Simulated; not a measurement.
# Yb4Rh4F4, a composed functional: a self-consistent calculation at fixed positions

Program: an electronic-structure code (development build), plane waves with its own PAW datasets. The cell is a known structure type with other elements put in, at an estimated volume. It was generated, and needn't be a real material.

## Input

Lengths are in Å, energies in eV and positions fractional. Keys for the starting density, mixing and convergence are left out.

```yaml
crystal:
  lattice:
    - [6.416827, 0.0, 0.0]
    - [0.0, 3.834908, 0.0]
    - [0.0, 0.0, 7.862442]
  atoms:
    - { symbol: Yb, position: [0.03783, 0.25, 0.82389] }
    - { symbol: Yb, position: [0.46217, 0.75, 0.32389] }
    - { symbol: Yb, position: [0.53783, 0.25, 0.67611] }
    - { symbol: Yb, position: [0.96217, 0.75, 0.17611] }
    - { symbol: Rh, position: [0.747, 0.25, 0.36568] }
    - { symbol: Rh, position: [0.753, 0.75, 0.86568] }
    - { symbol: Rh, position: [0.247, 0.25, 0.13432] }
    - { symbol: Rh, position: [0.253, 0.75, 0.63432] }
    - { symbol: F, position: [0.1425, 0.25, 0.441] }
    - { symbol: F, position: [0.3575, 0.75, 0.941] }
    - { symbol: F, position: [0.6425, 0.25, 0.059] }
    - { symbol: F, position: [0.8575, 0.75, 0.559] }
kpoints:
  mp_grid: { grid: [3, 5, 3], shift: [0.5, 0.5, 0.0] }
magnetization:
  spin_polarized: false
scf:
  occupations: { method: fermi_dirac }
  lower_state_search: "off"
hamiltonian:
  pseudopotentials: { kind: paw }
  xc: { exchange: pbe, correlation: lyp }
basis:
  ecutwfc: 420
```

## Result

- Free energy: -83974.8760 eV per cell, -6997.9063 eV per atom (its zero depends on the PAW datasets)
- Energy extrapolated to zero smearing: -83974.5038 eV per cell
- Valence electrons: 192
- k-points at the start of the run: 12
- Spin: not polarised

Electrons near each atom are the smooth valence density's integral over a sphere (radii in Å: Yb 1.40, Rh 1.40, F 0.96). The spheres may overlap, only waves up to 11 Å⁻¹ are summed, and the values aren't ionic charges.

| Atom | Electrons |
|---|---|
| Yb 1 | 22.26 |
| Yb 2 | 22.26 |
| Yb 3 | 22.26 |
| Yb 4 | 22.26 |
| Rh 5 | 16.29 |
| Rh 6 | 16.29 |
| Rh 7 | 16.29 |
| Rh 8 | 16.29 |
| F 9 | 6.62 |
| F 10 | 6.62 |
| F 11 | 6.62 |
| F 12 | 6.62 |

Long-wave Fourier components of the smooth valence density, as its integral over the cell times exp(-iG·r), in electrons:

| h k l | d, Å | Re | Im |
|---|---|---|---|
| 1 0 1 | 4.971 | 21.4 | 0.00 |
| 1 0 -1 | 4.971 | 21.4 | 0.00 |
| 0 0 2 | 3.931 | -33.3 | 0.00 |
| 0 1 1 | 3.447 | 19.1 | 0.00 |
| 0 1 -1 | 3.447 | -19.1 | 0.00 |
| 1 0 2 | 3.352 | -21.6 | 0.00 |
| 1 0 -2 | 3.352 | 21.6 | 0.00 |
| 2 0 0 | 3.208 | 10.4 | 0.00 |
| 1 1 1 | 3.036 | -19.9 | 0.00 |
| 1 1 -1 | 3.036 | -19.9 | 0.00 |
| 1 -1 1 | 3.036 | 19.9 | 0.00 |
| 1 -1 -1 | 3.036 | 19.9 | 0.00 |
| 2 0 1 | 2.971 | 17.7 | 0.00 |
| 2 0 -1 | 2.971 | -17.7 | 0.00 |

This state isn't known to be the ground state.
